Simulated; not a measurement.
# Pd2Cu2S10Cs2, PBE: a self-consistent calculation at fixed positions

Program: an electronic-structure code (development build), plane waves with its own PAW datasets. The cell is a known structure type with other elements put in, then strained and with its atoms displaced. It was generated, and needn't be a real material.

## Input

Lengths are in Å, energies in eV and positions fractional. Keys for the starting density, mixing and convergence are left out.

```yaml
crystal:
  lattice:
    - [5.891574, -0.162137, 0.052819]
    - [-0.191768, 7.613681, 0.024995]
    - [-1.752152, 0.080043, 8.805699]
  atoms:
    - { symbol: Pd, position: [0.49778, 0.996105, 0.486272] }
    - { symbol: Pd, position: [0.52608, 0.511489, 0.485308] }
    - { symbol: Cu, position: [0.116036, 0.260331, 0.621643] }
    - { symbol: Cu, position: [0.875453, 0.755014, 0.394992] }
    - { symbol: S, position: [0.727421, 0.241286, 0.636553] }
    - { symbol: S, position: [0.260084, 0.747154, 0.36826] }
    - { symbol: S, position: [0.720463, 0.25068, 0.897272] }
    - { symbol: S, position: [0.246961, 0.735358, 0.088347] }
    - { symbol: S, position: [0.034228, 0.747429, 0.655022] }
    - { symbol: S, position: [0.962393, 0.232325, 0.338887] }
    - { symbol: S, position: [0.330629, 0.988924, 0.719123] }
    - { symbol: S, position: [0.670702, 0.471656, 0.262213] }
    - { symbol: S, position: [0.661687, 0.992089, 0.273266] }
    - { symbol: S, position: [0.315217, 0.51526, 0.733542] }
    - { symbol: Cs, position: [0.257987, 0.246106, 0.036392] }
    - { symbol: Cs, position: [0.730791, 0.7547, 0.948268] }
kpoints:
  mp_grid: { grid: [3, 3, 2], shift: [0.5, 0.0, 0.0] }
magnetization:
  spin_polarized: false
scf:
  occupations: { method: cold, width: 0.0619 }
  lower_state_search: "off"
hamiltonian:
  pseudopotentials: { kind: paw }
  xc: pbe
basis:
  ecutwfc: 420
```

## Result

- Free energy: -47560.3511 eV per cell, -2972.5219 eV per atom (its zero depends on the PAW datasets)
- Energy extrapolated to zero smearing: -47560.3511 eV per cell
- Valence electrons: 152
- k-points at the start of the run: 10
- Spin: not polarised

Electrons near each atom are the smooth valence density's integral over a sphere (radii in Å: Pd 1.40, Cu 1.40, S 1.32, Cs 1.40). The spheres may overlap, only waves up to 11 Å⁻¹ are summed, and the values aren't ionic charges.

| Atom | Electrons |
|---|---|
| Pd 1 | 17.30 |
| Pd 2 | 17.10 |
| Cu 3 | 18.42 |
| Cu 4 | 18.48 |
| S 5 | 5.18 |
| S 6 | 5.16 |
| S 7 | 5.10 |
| S 8 | 5.05 |
| S 9 | 5.06 |
| S 10 | 5.00 |
| S 11 | 5.11 |
| S 12 | 5.11 |
| S 13 | 5.21 |
| S 14 | 5.08 |
| Cs 15 | 6.73 |
| Cs 16 | 6.73 |

Long-wave Fourier components of the smooth valence density, as its integral over the cell times exp(-iG·r), in electrons:

| h k l | d, Å | Re | Im |
|---|---|---|---|
| 0 0 1 | 8.821 | -53.5 | -0.53 |
| 0 1 0 | 7.605 | 0.06 | 1.85 |
| 1 0 0 | 5.783 | -8.65 | 2.64 |
| 0 1 1 | 5.781 | 21.8 | -4.09 |
| 0 1 -1 | 5.739 | -23.4 | -1.90 |
| 1 0 -1 | 5.310 | -11.1 | -7.34 |
| 1 -1 0 | 4.719 | 13.5 | 0.66 |
| 1 1 0 | 4.496 | -15.4 | -1.84 |
| 1 0 1 | 4.470 | 23.6 | -0.04 |
| 1 -1 -1 | 4.461 | 2.65 | 1.73 |
| 0 0 2 | 4.410 | 25.5 | 5.09 |
| 1 1 -1 | 4.254 | 0.26 | 4.79 |
| 1 -1 1 | 3.915 | -17.5 | -0.02 |
| 1 0 -2 | 3.871 | 10.7 | 9.51 |

This state isn't known to be the ground state.
